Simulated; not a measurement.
# Li16Bi15, r2SCAN: a self-consistent calculation at fixed positions

Program: an electronic-structure code (development build), plane waves with its own PAW datasets. The cell is a crystal's, with a point defect. It was generated, and needn't be a real material.

## Input

Lengths are in Å, energies in eV and positions fractional. Keys for the starting density, mixing and convergence are left out.

```yaml
crystal:
  lattice:
    - [-2.84836, -5.590638, 2.891153]
    - [8.821423, -5.690683, 2.967406]
    - [2.924612, 5.488255, 8.544947]
  atoms:
    - { symbol: Li, position: [0.999244, 0.026796, 0.012449] }
    - { symbol: Li, position: [0.005212, 0.233078, 0.267979] }
    - { symbol: Li, position: [0.023232, 0.506585, 0.514521] }
    - { symbol: Li, position: [0.972822, 0.748141, 0.742984] }
    - { symbol: Li, position: [0.506304, 0.98536, 0.515066] }
    - { symbol: Li, position: [0.976195, 0.1238, 0.637945] }
    - { symbol: Li, position: [0.533978, 0.250845, 0.781575] }
    - { symbol: Li, position: [0.998075, 0.344464, 0.857132] }
    - { symbol: Li, position: [0.498505, 0.509062, 0.009285] }
    - { symbol: Li, position: [0.99921, 0.612592, 0.134397] }
    - { symbol: Li, position: [0.465072, 0.734, 0.249574] }
    - { symbol: Li, position: [0.007847, 0.85811, 0.378332] }
    - { symbol: Li, position: [0.501016, 0.121377, 0.120545] }
    - { symbol: Li, position: [0.495674, 0.381159, 0.378716] }
    - { symbol: Li, position: [0.545103, 0.61897, 0.641838] }
    - { symbol: Li, position: [0.439089, 0.895647, 0.876646] }
    - { symbol: Bi, position: [0.740525, 0.108172, 0.378306] }
    - { symbol: Bi, position: [0.752997, 0.63026, 0.855362] }
    - { symbol: Bi, position: [0.768465, 0.849235, 0.112226] }
    - { symbol: Bi, position: [0.703792, 0.994129, 0.740412] }
    - { symbol: Bi, position: [0.287272, 0.134876, 0.878496] }
    - { symbol: Bi, position: [0.73852, 0.26323, 0.994997] }
    - { symbol: Bi, position: [0.258559, 0.375379, 0.131923] }
    - { symbol: Bi, position: [0.768543, 0.484019, 0.245269] }
    - { symbol: Bi, position: [0.27268, 0.640169, 0.358798] }
    - { symbol: Bi, position: [0.729132, 0.737105, 0.486262] }
    - { symbol: Bi, position: [0.243462, 0.864314, 0.608224] }
    - { symbol: Bi, position: [0.26544, 0.983561, 0.264615] }
    - { symbol: Bi, position: [0.256766, 0.25322, 0.483718] }
    - { symbol: Bi, position: [0.244233, 0.488927, 0.768797] }
    - { symbol: Bi, position: [0.275189, 0.747921, 0.982248] }
kpoints:
  mp_grid: { grid: [3, 2, 2], shift: [0.0, 0.5, 0.5] }
magnetization:
  spin_polarized: false
scf:
  occupations: { method: fermi_dirac }
  lower_state_search: "off"
hamiltonian:
  pseudopotentials: { kind: paw }
  xc: r2scan
basis:
  ecutwfc: 500
```

## Result

- Free energy: -189448.4795 eV per cell, -6111.2413 eV per atom (its zero depends on the PAW datasets)
- Energy extrapolated to zero smearing: -189448.1999 eV per cell
- Valence electrons: 273
- k-points at the start of the run: 6
- Spin: not polarised

Electrons near each atom are the smooth valence density's integral over a sphere (radii in Å: Li 1.40, Bi 1.40). The spheres may overlap, only waves up to 11 Å⁻¹ are summed, and the values aren't ionic charges.

| Atom | Electrons |
|---|---|
| Li 1 | 2.60 |
| Li 2 | 2.77 |
| Li 3 | 2.60 |
| Li 4 | 2.81 |
| Li 5 | 2.95 |
| Li 6 | 2.50 |
| Li 7 | 2.87 |
| Li 8 | 2.73 |
| Li 9 | 2.85 |
| Li 10 | 2.83 |
| Li 11 | 3.17 |
| Li 12 | 2.82 |
| Li 13 | 2.75 |
| Li 14 | 2.71 |
| Li 15 | 2.84 |
| Li 16 | 3.00 |
| Bi 17 | 12.81 |
| Bi 18 | 12.85 |
| Bi 19 | 12.79 |
| Bi 20 | 12.85 |
| Bi 21 | 12.93 |
| Bi 22 | 12.91 |
| Bi 23 | 12.79 |
| Bi 24 | 12.83 |
| Bi 25 | 12.92 |
| Bi 26 | 12.86 |
| Bi 27 | 12.82 |
| Bi 28 | 12.82 |
| Bi 29 | 12.83 |
| Bi 30 | 12.84 |
| Bi 31 | 12.86 |

Long-wave Fourier components of the smooth valence density, as its integral over the cell times exp(-iG·r), in electrons:

| h k l | d, Å | Re | Im |
|---|---|---|---|
| 0 1 0 | 10.418 | 6.60 | 13.0 |
| 0 0 1 | 10.107 | 9.23 | -10.5 |
| 0 1 1 | 8.220 | -17.1 | -3.01 |
| 1 0 0 | 6.568 | -11.9 | -13.0 |
| 0 1 -1 | 6.564 | -6.65 | -15.5 |
| 1 1 0 | 6.295 | -14.4 | 6.96 |
| 1 0 -1 | 6.231 | -5.36 | 10.8 |
| 1 1 -1 | 5.589 | 12.4 | 10.1 |
| 0 2 0 | 5.209 | -7.65 | -6.73 |
| 1 -1 -1 | 5.135 | -0.04 | -9.64 |
| 1 1 1 | 5.127 | -3.11 | -13.0 |
| 0 2 1 | 5.114 | 6.76 | 8.97 |
| 0 0 2 | 5.053 | -2.12 | 22.0 |
| 1 -1 0 | 5.029 | 2.16 | 5.75 |

This state isn't known to be the ground state.
